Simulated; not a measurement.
# Tm4Ni4Sb4, PBE: a self-consistent calculation at fixed positions

Program: an electronic-structure code (development build), plane waves with its own PAW datasets. The cell is disordered. It was generated, and needn't be a real material.

## Input

Lengths are in Å, energies in eV and positions fractional. Keys for the starting density, mixing and convergence are left out.

```yaml
crystal:
  lattice:
    - [6.707983, -0.399631, 0.495652]
    - [0.360012, 5.849964, -2.059554]
    - [0.075254, 0.824228, 6.095527]
  atoms:
    - { symbol: Tm, position: [0.286275, 0.444343, 0.040936] }
    - { symbol: Tm, position: [0.959224, 0.24386, 0.397302] }
    - { symbol: Tm, position: [0.395819, 0.667007, 0.630302] }
    - { symbol: Tm, position: [0.827714, 0.409751, 0.968911] }
    - { symbol: Ni, position: [0.547325, 0.184078, 0.201488] }
    - { symbol: Ni, position: [0.341285, 0.093226, 0.508336] }
    - { symbol: Ni, position: [0.956508, 0.781968, 0.27643] }
    - { symbol: Ni, position: [0.805161, 0.94708, 0.001354] }
    - { symbol: Sb, position: [0.16756, 0.989803, 0.944289] }
    - { symbol: Sb, position: [0.842263, 0.677527, 0.637859] }
    - { symbol: Sb, position: [0.663026, 0.046502, 0.669017] }
    - { symbol: Sb, position: [0.579104, 0.754732, 0.229003] }
kpoints:
  mp_grid: { grid: [3, 3, 3], shift: [0.5, 0.5, 0.5] }
magnetization:
  spin_polarized: false
scf:
  occupations: { method: fermi_dirac }
  lower_state_search: "off"
hamiltonian:
  pseudopotentials: { kind: paw }
  xc: pbe
basis:
  ecutwfc: 420
```

## Result

- Free energy: -100942.5204 eV per cell, -8411.8767 eV per atom (its zero depends on the PAW datasets)
- Energy extrapolated to zero smearing: -100941.7632 eV per cell
- Valence electrons: 224
- k-points at the start of the run: 14
- Spin: not polarised

Electrons near each atom are the smooth valence density's integral over a sphere (radii in Å: Tm 1.40, Ni 1.38, Sb 1.40). The spheres may overlap, only waves up to 11 Å⁻¹ are summed, and the values aren't ionic charges.

| Atom | Electrons |
|---|---|
| Tm 1 | 21.02 |
| Tm 2 | 20.97 |
| Tm 3 | 21.02 |
| Tm 4 | 21.08 |
| Ni 5 | 17.53 |
| Ni 6 | 17.45 |
| Ni 7 | 17.65 |
| Ni 8 | 18.10 |
| Sb 9 | 13.23 |
| Sb 10 | 13.44 |
| Sb 11 | 13.46 |
| Sb 12 | 13.37 |

Long-wave Fourier components of the smooth valence density, as its integral over the cell times exp(-iG·r), in electrons:

| h k l | d, Å | Re | Im |
|---|---|---|---|
| 1 0 0 | 6.718 | 0.67 | 19.1 |
| 0 1 0 | 6.085 | 13.7 | -1.94 |
| 0 0 1 | 6.008 | 11.0 | -17.6 |
| 0 1 -1 | 4.782 | -0.12 | -3.45 |
| 1 0 1 | 4.653 | 15.8 | 2.90 |
| 1 -1 0 | 4.526 | 1.82 | 11.9 |
| 1 1 0 | 4.494 | -8.77 | 8.25 |
| 1 0 -1 | 4.322 | 4.13 | 20.3 |
| 1 -1 1 | 4.020 | 2.98 | -8.57 |
| 0 1 1 | 3.902 | -28.6 | -12.7 |
| 1 1 -1 | 3.782 | -5.93 | 17.0 |
| 1 1 1 | 3.440 | 25.9 | 33.3 |
| 2 0 0 | 3.359 | -6.34 | 51.2 |
| 1 -1 -1 | 3.312 | 15.7 | 8.29 |

This state isn't known to be the ground state.
